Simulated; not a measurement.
# HgAs2Se6, a composed functional: a self-consistent calculation at fixed positions

Program: an electronic-structure code (development build), plane waves with its own PAW datasets. The cell is a known structure type with other elements put in, at an estimated volume. It was generated, and needn't be a real material.

## Input

Lengths are in Å, energies in eV and positions fractional. Keys for the starting density, mixing and convergence are left out.

```yaml
crystal:
  lattice:
    - [6.048624, 0.0, 0.0]
    - [-3.024312, 5.238267, 0.0]
    - [0.0, 0.0, 6.217106]
  atoms:
    - { symbol: Hg, position: [0.0, 0.0, 0.0] }
    - { symbol: As, position: [0.3333, 0.6667, 0.5] }
    - { symbol: As, position: [0.6667, 0.3333, 0.5] }
    - { symbol: Se, position: [0.38, 0.0, 0.2955] }
    - { symbol: Se, position: [0.0, 0.38, 0.2955] }
    - { symbol: Se, position: [0.62, 0.62, 0.2955] }
    - { symbol: Se, position: [0.0, 0.62, 0.7045] }
    - { symbol: Se, position: [0.62, 0.0, 0.7045] }
    - { symbol: Se, position: [0.38, 0.38, 0.7045] }
kpoints:
  mp_grid: { grid: [4, 4, 3], shift: [0.0, 0.0, 0.5] }
magnetization:
  spin_polarized: false
scf:
  occupations: { method: fermi_dirac, width: 0.0719 }
  lower_state_search: "off"
hamiltonian:
  pseudopotentials: { kind: paw }
  xc: { exchange: pbe, correlation: lda }
basis:
  ecutwfc: 420
```

## Result

- Free energy: -56729.0850 eV per cell, -6303.2317 eV per atom (its zero depends on the PAW datasets)
- Energy extrapolated to zero smearing: -56729.0733 eV per cell
- Valence electrons: 146
- k-points at the start of the run: 17
- Spin: not polarised

Electrons near each atom are the smooth valence density's integral over a sphere (radii in Å: Hg 1.40, As 1.40, Se 1.40). The spheres may overlap, only waves up to 11 Å⁻¹ are summed, and the values aren't ionic charges.

| Atom | Electrons |
|---|---|
| Hg 1 | 18.44 |
| As 2 | 15.10 |
| As 3 | 15.10 |
| Se 4 | 15.34 |
| Se 5 | 15.34 |
| Se 6 | 15.34 |
| Se 7 | 15.34 |
| Se 8 | 15.34 |
| Se 9 | 15.34 |

Long-wave Fourier components of the smooth valence density, as its integral over the cell times exp(-iG·r), in electrons:

| h k l | d, Å | Re | Im |
|---|---|---|---|
| 0 0 1 | 6.217 | -33.4 | 0.00 |
| 0 1 0 | 5.238 | -8.59 | 0.00 |
| 1 0 0 | 5.238 | -8.59 | 0.00 |
| 1 -1 0 | 5.238 | -8.60 | 0.00 |
| 0 1 1 | 4.006 | 29.9 | 0.00 |
| 0 1 -1 | 4.006 | 29.9 | 0.00 |
| 1 0 1 | 4.006 | 29.9 | 0.00 |
| 1 0 -1 | 4.006 | 29.9 | 0.00 |
| 1 -1 1 | 4.006 | 29.9 | 0.00 |
| 1 -1 -1 | 4.006 | 29.9 | 0.00 |
| 0 0 2 | 3.109 | -22.8 | 0.00 |
| 1 1 0 | 3.024 | 2.00 | 0.00 |
| 2 -1 0 | 3.024 | 2.00 | 0.00 |
| 1 -2 0 | 3.024 | 2.00 | 0.00 |

This state isn't known to be the ground state.
